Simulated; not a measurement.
# Se3Sb10, PBE: a self-consistent calculation at fixed positions

Program: an electronic-structure code (development build), plane waves with its own PAW datasets. The cell is a known structure type with other elements put in, then strained and with its atoms displaced. It was generated, and needn't be a real material.

## Input

Lengths are in Å, energies in eV and positions fractional. Keys for the starting density, mixing and convergence are left out.

```yaml
crystal:
  lattice:
    - [4.244185, 0.003439, -0.028225]
    - [-2.119114, 3.67691, 0.013072]
    - [-2.286739, 1.21744, 25.189637]
  atoms:
    - { symbol: Se, position: [0.962553, 0.020595, 0.99863] }
    - { symbol: Sb, position: [0.756726, 0.331625, 0.079056] }
    - { symbol: Sb, position: [0.32699, 0.758754, 0.911411] }
    - { symbol: Se, position: [0.337582, 0.594833, 0.158112] }
    - { symbol: Se, position: [0.667632, 0.462895, 0.85516] }
    - { symbol: Sb, position: [0.127121, 0.976047, 0.236605] }
    - { symbol: Sb, position: [0.874262, 0.08701, 0.760058] }
    - { symbol: Sb, position: [0.815209, 0.185671, 0.306732] }
    - { symbol: Sb, position: [0.252015, 0.866444, 0.697188] }
    - { symbol: Sb, position: [0.398517, 0.544936, 0.385021] }
    - { symbol: Sb, position: [0.562867, 0.492005, 0.604799] }
    - { symbol: Sb, position: [0.19175, 0.881331, 0.454839] }
    - { symbol: Sb, position: [0.88919, 0.1734, 0.54457] }
kpoints:
  mp_grid: { grid: [5, 5, 1], shift: [0.0, 0.0, 0.0] }
magnetization:
  spin_polarized: false
scf:
  occupations: { method: fermi_dirac }
  lower_state_search: "off"
hamiltonian:
  pseudopotentials: { kind: paw }
  xc: pbe
basis:
  ecutwfc: 420
```

## Result

- Free energy: -81251.4916 eV per cell, -6250.1147 eV per atom (its zero depends on the PAW datasets)
- Energy extrapolated to zero smearing: -81251.4208 eV per cell
- Valence electrons: 198
- k-points at the start of the run: 13
- Spin: not polarised

Electrons near each atom are the smooth valence density's integral over a sphere (radii in Å: Se 1.40, Sb 1.40). The spheres may overlap, only waves up to 11 Å⁻¹ are summed, and the values aren't ionic charges.

| Atom | Electrons |
|---|---|
| Se 1 | 14.78 |
| Sb 2 | 12.74 |
| Sb 3 | 12.83 |
| Se 4 | 14.81 |
| Se 5 | 14.88 |
| Sb 6 | 12.98 |
| Sb 7 | 13.04 |
| Sb 8 | 13.11 |
| Sb 9 | 13.08 |
| Sb 10 | 13.07 |
| Sb 11 | 13.07 |
| Sb 12 | 13.02 |
| Sb 13 | 13.07 |

Long-wave Fourier components of the smooth valence density, as its integral over the cell times exp(-iG·r), in electrons:

| h k l | d, Å | Re | Im |
|---|---|---|---|
| 0 0 1 | 25.174 | 0.72 | -0.51 |
| 0 0 2 | 12.587 | -1.31 | 2.34 |
| 0 0 3 | 8.391 | -1.35 | 4.04 |
| 0 0 4 | 6.294 | -3.95 | 0.54 |
| 0 0 5 | 5.035 | -1.97 | 2.80 |
| 0 0 6 | 4.196 | -11.5 | -12.8 |
| 0 1 0 | 3.674 | 7.62 | -1.63 |
| 1 0 0 | 3.672 | 7.29 | -1.83 |
| 1 -1 -1 | 3.671 | -15.9 | -0.66 |
| 1 0 -1 | 3.666 | 17.6 | 14.1 |
| 0 1 1 | 3.661 | -7.25 | 4.82 |
| 1 -1 0 | 3.652 | -1.02 | 10.9 |
| 1 -1 -2 | 3.614 | 1.87 | 0.94 |
| 0 1 -1 | 3.611 | 0.96 | -0.44 |

This state isn't known to be the ground state.
